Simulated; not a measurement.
# EuAg4In8, PBE: a self-consistent calculation at fixed positions

Program: an electronic-structure code (development build), plane waves with its own PAW datasets. The cell matches entry 1561974 of the Crystallography Open Database, at 1.039 times its volume per atom.

## Input

Lengths are in Å, energies in eV and positions fractional. Keys for the starting density, mixing and convergence are left out.

```yaml
crystal:
  lattice:
    - [0.0, 0.0, 5.82349]
    - [4.960126, -4.960126, 2.911745]
    - [4.960126, 4.960126, -2.911745]
  atoms:
    - { symbol: Eu, position: [0.0, 0.0, 0.0] }
    - { symbol: Ag, position: [0.5, 0.0, 0.5] }
    - { symbol: Ag, position: [0.5, 0.5, 0.0] }
    - { symbol: Ag, position: [0.0, 0.0, 0.5] }
    - { symbol: Ag, position: [0.0, 0.5, 0.0] }
    - { symbol: In, position: [0.0, 0.34717, 0.34717] }
    - { symbol: In, position: [0.34717, 0.65283, 0.34717] }
    - { symbol: In, position: [0.0, 0.65283, 0.65283] }
    - { symbol: In, position: [0.65283, 0.34717, 0.65283] }
    - { symbol: In, position: [0.5, 0.78803, 0.78803] }
    - { symbol: In, position: [0.28803, 0.21197, 0.78803] }
    - { symbol: In, position: [0.5, 0.21197, 0.21197] }
    - { symbol: In, position: [0.71197, 0.78803, 0.21197] }
kpoints:
  mp_grid: { grid: [4, 3, 3], shift: [0.5, 0.5, 0.5] }
magnetization:
  spin_polarized: false
scf:
  occupations: { method: fermi_dirac }
  lower_state_search: "off"
hamiltonian:
  pseudopotentials: { kind: paw }
  xc: pbe
basis:
  ecutwfc: 420
```

## Result

- Free energy: -83906.3879 eV per cell, -6454.3375 eV per atom (its zero depends on the PAW datasets)
- Energy extrapolated to zero smearing: -83905.8986 eV per cell
- Valence electrons: 197
- k-points at the start of the run: 12
- Spin: not polarised

Electrons near each atom are the smooth valence density's integral over a sphere (radii in Å: Eu 1.40, Ag 1.40, In 1.40). The spheres may overlap, only waves up to 11 Å⁻¹ are summed, and the values aren't ionic charges.

| Atom | Electrons |
|---|---|
| Eu 1 | 14.71 |
| Ag 2 | 18.12 |
| Ag 3 | 18.12 |
| Ag 4 | 18.12 |
| Ag 5 | 18.12 |
| In 6 | 11.45 |
| In 7 | 11.45 |
| In 8 | 11.45 |
| In 9 | 11.45 |
| In 10 | 11.52 |
| In 11 | 11.52 |
| In 12 | 11.52 |
| In 13 | 11.52 |

Long-wave Fourier components of the smooth valence density, as its integral over the cell times exp(-iG·r), in electrons:

| h k l | d, Å | Re | Im |
|---|---|---|---|
| 0 0 1 | 7.015 | -0.61 | 0.00 |
| 0 1 0 | 7.015 | -0.61 | 0.00 |
| 1 0 0 | 5.022 | -3.51 | 0.00 |
| 1 0 -1 | 5.022 | -3.50 | 0.00 |
| 1 1 0 | 5.022 | -3.50 | 0.00 |
| 1 1 -1 | 5.022 | -3.49 | 0.00 |
| 0 1 1 | 4.960 | -35.4 | 0.00 |
| 0 1 -1 | 4.960 | -35.4 | 0.00 |
| 1 0 1 | 3.529 | 6.34 | 0.00 |
| 1 0 -2 | 3.529 | 6.34 | 0.00 |
| 1 1 1 | 3.529 | 6.34 | 0.00 |
| 1 1 -2 | 3.529 | 6.34 | 0.00 |
| 1 2 0 | 3.529 | 6.34 | 0.00 |
| 1 2 -1 | 3.529 | 6.34 | 0.00 |

This state isn't known to be the ground state.
